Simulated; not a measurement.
# La2O6Mn2, r2SCAN: a self-consistent calculation at fixed positions

Program: an electronic-structure code (development build), plane waves with its own PAW datasets. The cell is strained, with displaced atoms. It was generated, and needn't be a real material.

## Input

Lengths are in Å, energies in eV and positions fractional. Keys for the starting density, mixing and convergence are left out.

```yaml
crystal:
  lattice:
    - [2.784301, 1.614007, 4.484568]
    - [-2.774074, 1.617618, 4.476924]
    - [0.008241, -3.182326, 4.463075]
  atoms:
    - { symbol: La, position: [0.241256, 0.233136, 0.263146] }
    - { symbol: La, position: [0.78721, 0.715392, 0.73538] }
    - { symbol: O, position: [0.700496, 0.799975, 0.240241] }
    - { symbol: O, position: [0.239695, 0.695786, 0.819738] }
    - { symbol: O, position: [0.766045, 0.249647, 0.727737] }
    - { symbol: O, position: [0.299668, 0.172839, 0.751452] }
    - { symbol: O, position: [0.786533, 0.254708, 0.213024] }
    - { symbol: O, position: [0.175907, 0.792654, 0.256777] }
    - { symbol: Mn, position: [0.008956, 0.985083, 0.006079] }
    - { symbol: Mn, position: [0.53446, 0.479669, 0.463224] }
kpoints:
  mp_grid: { grid: [4, 4, 4], shift: [0.0, 0.0, 0.5] }
magnetization:
  spin_polarized: false
scf:
  occupations: { method: gaussian, width: 0.2766 }
  lower_state_search: "off"
hamiltonian:
  pseudopotentials: { kind: paw }
  xc: r2scan
basis:
  ecutwfc: 500
```

## Result

- Free energy: -23757.7313 eV per cell, -2375.7731 eV per atom (its zero depends on the PAW datasets)
- Energy extrapolated to zero smearing: -23757.5088 eV per cell
- Valence electrons: 88
- k-points at the start of the run: 32
- Spin: not polarised

Electrons near each atom are the smooth valence density's integral over a sphere (radii in Å: La 1.40, O 0.95, Mn 1.40). The spheres may overlap, only waves up to 11 Å⁻¹ are summed, and the values aren't ionic charges.

| Atom | Electrons |
|---|---|
| La 1 | 8.12 |
| La 2 | 8.10 |
| O 3 | 5.74 |
| O 4 | 5.71 |
| O 5 | 5.72 |
| O 6 | 5.71 |
| O 7 | 5.80 |
| O 8 | 5.86 |
| Mn 9 | 16.56 |
| Mn 10 | 15.10 |

Long-wave Fourier components of the smooth valence density, as the integral over the cell of the density times exp(-iG·r), in electrons:

| h k l | d, Å | Re | Im |
|---|---|---|---|
| 1 0 0 | 4.534 | 3.35 | 2.21 |
| 0 1 0 | 4.532 | 2.92 | -0.72 |
| 0 0 1 | 4.508 | 2.04 | -3.64 |
| 1 1 1 | 4.475 | 1.25 | -1.56 |
| 1 1 0 | 3.917 | 21.6 | -1.10 |
| 1 0 1 | 3.909 | 21.8 | -3.89 |
| 0 1 1 | 3.897 | 20.9 | 2.61 |
| 1 -1 0 | 2.779 | 16.2 | -7.48 |
| 0 1 -1 | 2.774 | 17.3 | 4.36 |
| 1 0 -1 | 2.771 | 17.4 | -3.97 |
| 2 1 1 | 2.760 | 18.7 | -5.49 |
| 1 2 1 | 2.755 | 18.4 | 2.29 |
| 1 1 2 | 2.741 | 17.6 | 4.76 |
| 1 -1 1 | 2.368 | 0.61 | -1.01 |

This state isn't known to be the ground state. Spin polarisation was switched off, and a magnetic state may lie much lower.
